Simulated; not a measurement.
# MgGeF6, PBE: a self-consistent calculation at fixed positions

Program: an electronic-structure code (development build), plane waves with its own PAW datasets. The cell is a known structure type with other elements put in, then strained and with its atoms displaced. It was generated, and needn't be a real material.

## Input

Lengths are in Å, energies in eV and positions fractional. Keys for the starting density, mixing and convergence are left out.

```yaml
crystal:
  lattice:
    - [2.586501, 4.488676, 0.159504]
    - [-2.414495, 4.389368, 0.03348]
    - [-2.360129, 1.528773, 4.397246]
  atoms:
    - { symbol: Mg, position: [0.019333, 0.986422, 0.01576] }
    - { symbol: Ge, position: [0.509026, 0.000687, 0.490623] }
    - { symbol: F, position: [0.252408, 0.850994, 0.749527] }
    - { symbol: F, position: [0.907549, 0.491262, 0.750048] }
    - { symbol: F, position: [0.626175, 0.133222, 0.776131] }
    - { symbol: F, position: [0.749196, 0.155166, 0.215363] }
    - { symbol: F, position: [0.088974, 0.519392, 0.220446] }
    - { symbol: F, position: [0.397419, 0.861293, 0.240101] }
kpoints:
  mp_grid: { grid: [4, 5, 4], shift: [0.5, 0.0, 0.0] }
magnetization:
  spin_polarized: false
scf:
  occupations: { method: gaussian, width: 0.099 }
  lower_state_search: "off"
hamiltonian:
  pseudopotentials: { kind: paw }
  xc: pbe
basis:
  ecutwfc: 420
```

## Result

- Free energy: -11072.6255 eV per cell, -1384.0782 eV per atom (its zero depends on the PAW datasets)
- Energy extrapolated to zero smearing: -11072.6255 eV per cell
- Valence electrons: 66
- k-points at the start of the run: 40
- Spin: not polarised

Electrons near each atom are the smooth valence density's integral over a sphere (radii in Å: Mg 1.40, Ge 1.40, F 0.96). The spheres may overlap, only waves up to 11 Å⁻¹ are summed, and the values aren't ionic charges.

| Atom | Electrons |
|---|---|
| Mg 1 | 10.48 |
| Ge 2 | 12.86 |
| F 3 | 6.69 |
| F 4 | 6.68 |
| F 5 | 6.64 |
| F 6 | 6.72 |
| F 7 | 6.68 |
| F 8 | 6.69 |

Long-wave Fourier components of the smooth valence density, as its integral over the cell times exp(-iG·r), in electrons:

| h k l | d, Å | Re | Im |
|---|---|---|---|
| 0 0 1 | 4.421 | 0.95 | -1.23 |
| 1 0 0 | 4.279 | -1.90 | 0.47 |
| 1 1 0 | 4.152 | -2.57 | 0.35 |
| 0 1 1 | 4.050 | -1.90 | -1.86 |
| 1 1 1 | 3.760 | 20.5 | 1.40 |
| 0 1 0 | 3.634 | 20.5 | 1.00 |
| 1 0 -1 | 3.574 | 19.9 | -0.71 |
| 1 0 1 | 2.739 | 13.4 | 0.05 |
| 1 1 -1 | 2.603 | 13.5 | 0.81 |
| 0 1 2 | 2.595 | 13.1 | 0.66 |
| 2 1 0 | 2.586 | -0.63 | -0.95 |
| 1 2 1 | 2.503 | 1.50 | -0.24 |
| 1 -1 -1 | 2.497 | 0.94 | -0.70 |
| 1 1 2 | 2.320 | -1.93 | -1.49 |

This state isn't known to be the ground state.
